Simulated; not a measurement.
# Sr2H2Ca2, r2SCAN: a self-consistent calculation at fixed positions

Program: an electronic-structure code (development build), plane waves with its own PAW datasets. The cell is a known structure type with other elements put in, then strained and with its atoms displaced. It was generated, and needn't be a real material.

## Input

Lengths are in Å, energies in eV and positions fractional. Keys for the starting density, mixing and convergence are left out.

```yaml
crystal:
  lattice:
    - [4.386926, -0.001917, -0.002353]
    - [-0.001917, 4.354673, 0.002406]
    - [-0.003834, 0.00392, 7.166779]
  atoms:
    - { symbol: Sr, position: [0.995833, 0.501038, 0.180474] }
    - { symbol: Sr, position: [0.481933, 0.015085, 0.822855] }
    - { symbol: H, position: [0.020943, 3.5e-05, 0.011083] }
    - { symbol: H, position: [0.51549, 0.494917, 0.998245] }
    - { symbol: Ca, position: [0.994263, 0.491217, 0.675273] }
    - { symbol: Ca, position: [0.505296, 0.000374, 0.311947] }
kpoints:
  mp_grid: { grid: [4, 4, 3], shift: [0.0, 0.5, 0.0] }
magnetization:
  spin_polarized: false
scf:
  occupations: { method: fermi_dirac }
  lower_state_search: "off"
hamiltonian:
  pseudopotentials: { kind: paw }
  xc: r2scan
basis:
  ecutwfc: 500
```

## Result

- Free energy: -10784.1222 eV per cell, -1797.3537 eV per atom (its zero depends on the PAW datasets)
- Energy extrapolated to zero smearing: -10784.0537 eV per cell
- Valence electrons: 42
- k-points at the start of the run: 24
- Spin: not polarised

Electrons near each atom are the smooth valence density's integral over a sphere (radii in Å: Sr 1.40, H 0.66, Ca 1.40). The spheres may overlap, only waves up to 11 Å⁻¹ are summed, and the values aren't ionic charges.

| Atom | Electrons |
|---|---|
| Sr 1 | 8.17 |
| Sr 2 | 8.16 |
| H 3 | 0.62 |
| H 4 | 0.62 |
| Ca 5 | 8.45 |
| Ca 6 | 8.46 |

Long-wave Fourier components of the smooth valence density, as its integral over the cell times exp(-iG·r), in electrons:

| h k l | d, Å | Re | Im |
|---|---|---|---|
| 0 0 1 | 7.167 | 1.83 | -0.43 |
| 1 0 0 | 4.387 | 0.05 | -0.12 |
| 0 1 0 | 4.355 | -0.02 | -1.02 |
| 1 0 -1 | 3.743 | -1.24 | -1.85 |
| 1 0 1 | 3.740 | 0.13 | 0.95 |
| 0 1 1 | 3.723 | 1.36 | -1.63 |
| 0 1 -1 | 3.720 | -0.26 | 1.45 |
| 0 0 2 | 3.583 | -13.3 | -0.59 |
| 1 -1 0 | 3.092 | -19.0 | -1.08 |
| 1 1 0 | 3.089 | -19.0 | -0.65 |
| 1 -1 -1 | 2.841 | 1.23 | -1.01 |
| 1 -1 1 | 2.837 | 2.65 | -0.53 |
| 1 1 1 | 2.837 | 2.48 | 0.10 |
| 1 1 -1 | 2.837 | 1.31 | -0.26 |

This state isn't known to be the ground state.
